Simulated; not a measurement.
# Hf4, a composed functional: a self-consistent calculation at fixed positions

Program: an electronic-structure code (development build), plane waves with its own PAW datasets. The cell is strained, with displaced atoms. It was generated, and needn't be a real material.

## Input

Lengths are in Å, energies in eV and positions fractional. Keys for the starting density, mixing and convergence are left out.

```yaml
crystal:
  lattice:
    - [5.000614, 2.842453, 0.004552]
    - [-1.69314, 2.887952, 0.010244]
    - [-0.004511, 0.016146, 5.219148]
  atoms:
    - { symbol: Hf, position: [0.17227, 0.505952, 0.249129] }
    - { symbol: Hf, position: [0.65302, 0.980312, 0.24545] }
    - { symbol: Hf, position: [0.330302, 0.022988, 0.751983] }
    - { symbol: Hf, position: [0.827252, 0.493153, 0.759053] }
kpoints:
  mp_grid: { grid: [3, 5, 4], shift: [0.5, 0.5, 0.0] }
magnetization:
  spin_polarized: false
scf:
  occupations: { method: fermi_dirac }
  lower_state_search: "off"
hamiltonian:
  pseudopotentials: { kind: paw }
  xc: { exchange: r2scan, correlation: pbe }
basis:
  ecutwfc: 500
```

## Result

- Free energy: -62923.1182 eV per cell, -15730.7795 eV per atom (its zero depends on the PAW datasets)
- Energy extrapolated to zero smearing: -62923.0785 eV per cell
- Valence electrons: 104
- k-points at the start of the run: 31
- Spin: not polarised

Electrons near each atom are the smooth valence density's integral over a sphere (radii in Å: Hf 1.40). The spheres may overlap, only waves up to 11 Å⁻¹ are summed, and the values aren't ionic charges.

| Atom | Electrons |
|---|---|
| Hf 1 | 23.77 |
| Hf 2 | 23.78 |
| Hf 3 | 23.79 |
| Hf 4 | 23.76 |

Long-wave Fourier components of the smooth valence density, as its integral over the cell times exp(-iG·r), in electrons:

| h k l | d, Å | Re | Im |
|---|---|---|---|
| 1 0 0 | 5.752 | -2.75 | -1.25 |
| 0 0 1 | 5.219 | 2.33 | -0.03 |
| 1 0 1 | 3.868 | -1.28 | 2.89 |
| 1 0 -1 | 3.862 | 1.55 | -0.55 |
| 0 1 0 | 3.347 | -0.27 | -0.49 |
| 1 -1 0 | 2.910 | -31.1 | -0.85 |
| 1 1 0 | 2.876 | -36.0 | -0.97 |
| 2 0 0 | 2.876 | -33.8 | -1.61 |
| 0 1 1 | 2.826 | 5.40 | -0.01 |
| 0 1 -1 | 2.810 | -6.09 | 0.00 |
| 0 0 2 | 2.610 | -62.4 | 1.10 |
| 1 -1 -1 | 2.547 | -55.0 | -2.20 |
| 1 -1 1 | 2.537 | 53.3 | 1.25 |
| 1 1 1 | 2.526 | 49.9 | 0.57 |

This state isn't known to be the ground state.
